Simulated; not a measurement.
# Ho3Ag2CdGe3, PBE: a self-consistent calculation at fixed positions

Program: an electronic-structure code (development build), plane waves with its own PAW datasets. The cell is a crystal's, with a point defect. It was generated, and needn't be a real material.

## Input

Lengths are in Å, energies in eV and positions fractional. Keys for the starting density, mixing and convergence are left out.

```yaml
crystal:
  lattice:
    - [7.111123, -0.072348, -0.005533]
    - [-3.618217, 6.01542, -0.003593]
    - [-0.003269, -0.004338, 4.140382]
  atoms:
    - { symbol: Ho, position: [0.565287, 0.002377, 0.012286] }
    - { symbol: Ho, position: [0.419967, 0.42119, 0.992058] }
    - { symbol: Ho, position: [0.007988, 0.564825, 0.987024] }
    - { symbol: Ag, position: [0.326985, 0.672302, 0.489619] }
    - { symbol: Cd, position: [0.65776, 0.328415, 0.471613] }
    - { symbol: Ag, position: [0.992541, 0.003436, 0.993418] }
    - { symbol: Ge, position: [0.23231, 0.998288, 0.488273] }
    - { symbol: Ge, position: [0.764954, 0.766803, 0.443637] }
    - { symbol: Ge, position: [0.979879, 0.253311, 0.458372] }
kpoints:
  mp_grid: { grid: [3, 3, 4], shift: [0.0, 0.5, 0.5] }
magnetization:
  spin_polarized: false
scf:
  occupations: { method: fermi_dirac }
  lower_state_search: "off"
hamiltonian:
  pseudopotentials: { kind: paw }
  xc: pbe
basis:
  ecutwfc: 420
```

## Result

- Free energy: -70273.4742 eV per cell, -7808.1638 eV per atom (its zero depends on the PAW datasets)
- Energy extrapolated to zero smearing: -70272.4620 eV per cell
- Valence electrons: 163
- k-points at the start of the run: 18
- Spin: not polarised

Electrons near each atom are the smooth valence density's integral over a sphere (radii in Å: Ho 1.40, Ag 1.40, Cd 1.40, Ge 1.40). The spheres may overlap, only waves up to 11 Å⁻¹ are summed, and the values aren't ionic charges.

| Atom | Electrons |
|---|---|
| Ho 1 | 19.11 |
| Ho 2 | 19.05 |
| Ho 3 | 19.08 |
| Ag 4 | 18.35 |
| Cd 5 | 19.18 |
| Ag 6 | 18.33 |
| Ge 7 | 12.99 |
| Ge 8 | 12.98 |
| Ge 9 | 13.04 |

Long-wave Fourier components of the smooth valence density, as its integral over the cell times exp(-iG·r), in electrons:

| h k l | d, Å | Re | Im |
|---|---|---|---|
| 1 -1 0 | 6.167 | -5.13 | 0.35 |
| 1 0 0 | 6.056 | -0.36 | -0.12 |
| 0 1 0 | 5.978 | -0.55 | -2.81 |
| 0 0 1 | 4.140 | 0.24 | -10.0 |
| 2 -1 0 | 3.555 | 13.3 | 0.21 |
| 1 -2 0 | 3.508 | 18.1 | 2.90 |
| 1 1 0 | 3.446 | 15.6 | 8.07 |
| 1 -1 -1 | 3.438 | 5.18 | 3.39 |
| 1 -1 1 | 3.437 | 7.63 | 2.81 |
| 1 0 -1 | 3.422 | -1.14 | -2.76 |
| 1 0 1 | 3.414 | 9.63 | -0.88 |
| 0 1 -1 | 3.407 | 4.74 | 0.77 |
| 0 1 1 | 3.400 | 3.29 | -2.71 |
| 2 -2 0 | 3.084 | 25.4 | -3.89 |

This state isn't known to be the ground state.
